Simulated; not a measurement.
# LiCs2F6Ga, a composed functional: a self-consistent calculation at fixed positions

Program: an electronic-structure code (development build), plane waves with its own PAW datasets. The cell is disordered. It was generated, and needn't be a real material.

## Input

Lengths are in Å, energies in eV and positions fractional. Keys for the starting density, mixing and convergence are left out.

```yaml
crystal:
  lattice:
    - [6.604649, -0.399192, 1.488718]
    - [-0.634458, 5.880219, -1.146731]
    - [-0.128156, 0.739158, 4.581717]
  atoms:
    - { symbol: Li, position: [0.045564, 0.084707, 0.305385] }
    - { symbol: Cs, position: [0.243129, 0.630761, 0.335139] }
    - { symbol: Cs, position: [0.451625, 0.178135, 0.779492] }
    - { symbol: F, position: [0.813847, 0.230198, 0.026061] }
    - { symbol: F, position: [0.8907, 0.511377, 0.064912] }
    - { symbol: F, position: [0.047063, 0.288184, 0.813344] }
    - { symbol: F, position: [0.858095, 0.333934, 0.483718] }
    - { symbol: F, position: [0.779809, 0.591268, 0.718632] }
    - { symbol: F, position: [0.562668, 0.751617, 0.840004] }
    - { symbol: Ga, position: [0.952996, 0.898577, 0.832388] }
kpoints:
  mp_grid: { grid: [3, 3, 4], shift: [0.0, 0.5, 0.5] }
magnetization:
  spin_polarized: false
scf:
  occupations: { method: fermi_dirac }
  lower_state_search: "off"
hamiltonian:
  pseudopotentials: { kind: paw }
  xc: { exchange: pbe, correlation: lda }
basis:
  ecutwfc: 420
```

## Result

- Free energy: -20390.4344 eV per cell, -2039.0434 eV per atom (its zero depends on the PAW datasets)
- Energy extrapolated to zero smearing: -20390.2805 eV per cell
- Valence electrons: 76
- k-points at the start of the run: 18
- Spin: not polarised

Electrons near each atom are the smooth valence density's integral over a sphere (radii in Å: Li 1.40, Cs 1.40, F 0.96, Ga 1.40). The spheres may overlap, only waves up to 11 Å⁻¹ are summed, and the values aren't ionic charges.

| Atom | Electrons |
|---|---|
| Li 1 | 2.52 |
| Cs 2 | 6.72 |
| Cs 3 | 6.71 |
| F 4 | 6.64 |
| F 5 | 6.61 |
| F 6 | 6.69 |
| F 7 | 6.63 |
| F 8 | 6.61 |
| F 9 | 6.65 |
| Ga 10 | 11.74 |

Long-wave Fourier components of the smooth valence density, as its integral over the cell times exp(-iG·r), in electrons:

| h k l | d, Å | Re | Im |
|---|---|---|---|
| 1 0 0 | 6.536 | 20.8 | 16.8 |
| 0 1 0 | 5.900 | -6.65 | -3.42 |
| 1 -1 0 | 4.893 | -4.17 | 1.29 |
| 0 0 1 | 4.566 | 13.2 | 21.4 |
| 1 0 1 | 4.102 | -3.91 | 8.52 |
| 1 1 0 | 4.000 | 0.93 | -13.1 |
| 0 1 1 | 3.624 | 0.10 | 7.24 |
| 0 1 -1 | 3.599 | 7.85 | -4.79 |
| 1 -1 1 | 3.573 | 6.99 | 16.7 |
| 1 0 -1 | 3.465 | 12.7 | 5.13 |
| 2 0 0 | 3.268 | 8.38 | 15.7 |
| 1 1 1 | 3.195 | 0.95 | -7.95 |
| 1 -1 -1 | 3.144 | 0.20 | -13.9 |
| 2 -1 0 | 3.137 | 6.88 | -5.24 |

This state isn't known to be the ground state.
